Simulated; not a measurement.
# Y4Cu4Ru2, PBE: a self-consistent calculation at fixed positions

Program: an electronic-structure code (development build), plane waves with its own PAW datasets. The cell is a known structure type with other elements put in, at an estimated volume. It was generated, and needn't be a real material.

## Input

Lengths are in Å, energies in eV and positions fractional. Keys for the starting density, mixing and convergence are left out.

```yaml
crystal:
  lattice:
    - [7.563824, 0.0, 0.0]
    - [0.0, 7.563824, 0.0]
    - [0.0, 0.0, 3.710156]
  atoms:
    - { symbol: "Y", position: [0.17159, 0.67159, 0.5] }
    - { symbol: "Y", position: [0.32841, 0.17159, 0.5] }
    - { symbol: "Y", position: [0.82841, 0.32841, 0.5] }
    - { symbol: "Y", position: [0.67159, 0.82841, 0.5] }
    - { symbol: Cu, position: [0.37839, 0.87839, 0.0] }
    - { symbol: Cu, position: [0.12161, 0.37839, 0.0] }
    - { symbol: Cu, position: [0.62161, 0.12161, 0.0] }
    - { symbol: Cu, position: [0.87839, 0.62161, 0.0] }
    - { symbol: Ru, position: [0.0, 0.0, 0.0] }
    - { symbol: Ru, position: [0.5, 0.5, 0.0] }
kpoints:
  mp_grid: { grid: [3, 3, 5], shift: [0.0, 0.0, 0.5] }
magnetization:
  spin_polarized: false
scf:
  occupations: { method: fermi_dirac }
  lower_state_search: "off"
hamiltonian:
  pseudopotentials: { kind: paw }
  xc: pbe
basis:
  ecutwfc: 420
```

## Result

- Free energy: -53653.0288 eV per cell, -5365.3029 eV per atom (its zero depends on the PAW datasets)
- Energy extrapolated to zero smearing: -53652.8634 eV per cell
- Valence electrons: 152
- k-points at the start of the run: 9
- Spin: not polarised

Electrons near each atom are the smooth valence density's integral over a sphere (radii in Å: Y 1.40, Cu 1.40, Ru 1.40). The spheres may overlap, only waves up to 11 Å⁻¹ are summed, and the values aren't ionic charges.

| Atom | Electrons |
|---|---|
| Y 1 | 8.82 |
| Y 2 | 8.82 |
| Y 3 | 8.82 |
| Y 4 | 8.82 |
| Cu 5 | 18.54 |
| Cu 6 | 18.54 |
| Cu 7 | 18.54 |
| Cu 8 | 18.54 |
| Ru 9 | 14.74 |
| Ru 10 | 14.74 |

Long-wave Fourier components of the smooth valence density, as its integral over the cell times exp(-iG·r), in electrons:

| h k l | d, Å | Re | Im |
|---|---|---|---|
| 1 1 0 | 5.348 | -16.4 | 0.00 |
| 1 -1 0 | 5.348 | -16.4 | 0.00 |
| 0 2 0 | 3.782 | 11.3 | 0.00 |
| 2 0 0 | 3.782 | 11.3 | 0.00 |
| 0 0 1 | 3.710 | 60.3 | 0.00 |
| 1 2 0 | 3.383 | 24.9 | 0.00 |
| 1 -2 0 | 3.383 | -24.9 | 0.00 |
| 2 1 0 | 3.383 | -24.9 | 0.00 |
| 2 -1 0 | 3.383 | 24.9 | 0.00 |
| 1 1 1 | 3.049 | -6.31 | 0.00 |
| 1 1 -1 | 3.049 | -6.31 | 0.00 |
| 1 -1 1 | 3.049 | -6.31 | 0.00 |
| 1 -1 -1 | 3.049 | -6.31 | 0.00 |
| 2 2 0 | 2.674 | 22.7 | 0.00 |

This state isn't known to be the ground state.
